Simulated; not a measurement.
# Eu4Ag4, r2SCAN: a self-consistent calculation at fixed positions

Program: an electronic-structure code (development build), plane waves with its own PAW datasets. The cell matches entry 1509312 of the Crystallography Open Database, at 0.979 times its volume per atom.

## Input

Lengths are in Å, energies in eV and positions fractional. Keys for the starting density, mixing and convergence are left out.

```yaml
crystal:
  lattice:
    - [7.97980963, 0.0, 0.0]
    - [0.0, 4.73009992, 0.0]
    - [0.0, 0.0, 6.21346879]
  atoms:
    - { symbol: Eu, position: [0.179, 0.25, 0.135], spin: 7.0 }
    - { symbol: Eu, position: [0.321, 0.75, 0.635], spin: 7.0 }
    - { symbol: Eu, position: [0.679, 0.25, 0.365], spin: 7.0 }
    - { symbol: Eu, position: [0.821, 0.75, 0.865], spin: 7.0 }
    - { symbol: Ag, position: [0.056, 0.25, 0.62], spin: 0.0 }
    - { symbol: Ag, position: [0.444, 0.75, 0.12], spin: 0.0 }
    - { symbol: Ag, position: [0.556, 0.25, 0.88], spin: 0.0 }
    - { symbol: Ag, position: [0.944, 0.75, 0.38], spin: 0.0 }
kpoints:
  mp_grid: { grid: [3, 4, 3], shift: [0.5, 0.0, 0.5] }
magnetization:
  spin_polarized: true
scf:
  occupations: { method: fermi_dirac, width: 0.0191 }
hamiltonian:
  pseudopotentials: { kind: paw }
  xc: r2scan
basis:
  ecutwfc: 500
```

## Result

- Free energy: -65538.9193 eV per cell, -8192.3649 eV per atom (its zero depends on the PAW datasets)
- Energy extrapolated to zero smearing: -65538.9169 eV per cell
- Valence electrons: 144
- k-points at the start of the run: 12
- Spin: collinear
- Total spin moment of the cell: about 29.5 μB

Electrons near each atom are the smooth valence density's integral over a sphere (radii in Å: Eu 1.40, Ag 1.40). The spheres may overlap, only waves up to 11 Å⁻¹ are summed, and the values aren't ionic charges. The spin moments are the program's own, from other spheres that don't overlap.

| Atom | Electrons | Spin moment, μB |
|---|---|---|
| Eu 1 | 14.77 | 6.92 |
| Eu 2 | 14.77 | 6.92 |
| Eu 3 | 14.77 | 6.92 |
| Eu 4 | 14.77 | 6.92 |
| Ag 5 | 18.11 | 0.02 |
| Ag 6 | 18.11 | 0.02 |
| Ag 7 | 18.11 | 0.02 |
| Ag 8 | 18.11 | 0.02 |

Long-wave Fourier components of the smooth valence density, as its integral over the cell times exp(-iG·r), in electrons:

| h k l | d, Å | Re | Im |
|---|---|---|---|
| 1 0 1 | 4.902 | -29.2 | 0.00 |
| 1 0 -1 | 4.902 | -29.2 | 0.00 |
| 2 0 0 | 3.990 | 15.6 | 0.00 |
| 0 1 1 | 3.764 | 5.36 | 0.00 |
| 0 1 -1 | 3.764 | -5.36 | 0.00 |
| 1 1 1 | 3.404 | -11.8 | 0.00 |
| 1 1 -1 | 3.404 | -11.8 | 0.00 |
| 1 -1 1 | 3.404 | 11.8 | 0.00 |
| 1 -1 -1 | 3.404 | 11.8 | 0.00 |
| 2 0 1 | 3.357 | -0.65 | 0.00 |
| 2 0 -1 | 3.357 | 0.65 | 0.00 |
| 0 0 2 | 3.107 | -1.92 | 0.00 |
| 2 1 0 | 3.050 | -63.9 | 0.00 |
| 2 -1 0 | 3.050 | 63.9 | 0.00 |

This state isn't known to be the ground state.
